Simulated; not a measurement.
# GaHSnBa, a composed functional: a self-consistent calculation at fixed positions

Program: an electronic-structure code (development build), plane waves with its own PAW datasets. The cell matches entry 4124025 of the Crystallography Open Database, at 0.983 times its volume per atom.

## Input

Lengths are in Å, energies in eV and positions fractional. Keys for the starting density, mixing and convergence are left out.

```yaml
crystal:
  lattice:
    - [4.56514712, 0.0, 0.0]
    - [-2.28257356, 3.95353433, 0.0]
    - [0.0, 0.0, 5.39467672]
  atoms:
    - { symbol: Ga, position: [0.6667, 0.3333, 0.5877] }
    - { symbol: H, position: [0.6667, 0.3333, 0.9092] }
    - { symbol: Sn, position: [0.3333, 0.6667, 0.4594] }
    - { symbol: Ba, position: [0.0, 0.0, 0.0] }
kpoints:
  mp_grid: { grid: [5, 5, 4], shift: [0.0, 0.0, 0.0] }
magnetization:
  spin_polarized: false
scf:
  occupations: { method: fermi_dirac }
  lower_state_search: "off"
hamiltonian:
  pseudopotentials: { kind: paw }
  xc: { exchange: pbe, correlation: lda }
basis:
  ecutwfc: 420
```

## Result

- Free energy: -15930.8362 eV per cell, -3982.7090 eV per atom (its zero depends on the PAW datasets)
- Energy extrapolated to zero smearing: -15930.8336 eV per cell
- Valence electrons: 38
- k-points at the start of the run: 33
- Spin: not polarised

Electrons near each atom are the smooth valence density's integral over a sphere (radii in Å: Ga 1.40, H 0.66, Sn 1.40, Ba 1.40). The spheres may overlap, only waves up to 11 Å⁻¹ are summed, and the values aren't ionic charges.

| Atom | Electrons |
|---|---|
| Ga 1 | 12.16 |
| H 2 | 0.70 |
| Sn 3 | 12.41 |
| Ba 4 | 7.37 |

Long-wave Fourier components of the smooth valence density, as its integral over the cell times exp(-iG·r), in electrons:

| h k l | d, Å | Re | Im |
|---|---|---|---|
| 0 0 1 | 5.395 | -13.4 | 3.53 |
| 0 1 0 | 3.954 | -5.58 | -0.97 |
| 1 0 0 | 3.954 | -5.58 | 0.97 |
| 1 -1 0 | 3.954 | -5.59 | -0.97 |
| 0 1 1 | 3.189 | 18.2 | -2.41 |
| 0 1 -1 | 3.189 | 5.11 | 0.69 |
| 1 0 1 | 3.189 | 5.11 | -0.69 |
| 1 0 -1 | 3.189 | 18.2 | 2.41 |
| 1 -1 1 | 3.189 | 18.2 | -2.42 |
| 1 -1 -1 | 3.189 | 5.12 | 0.69 |
| 0 0 2 | 2.697 | 13.3 | -3.44 |
| 1 1 0 | 2.283 | 16.1 | 0.00 |
| 1 -2 0 | 2.283 | 16.1 | 0.00 |
| 2 -1 0 | 2.283 | 16.1 | 0.00 |

This state isn't known to be the ground state.
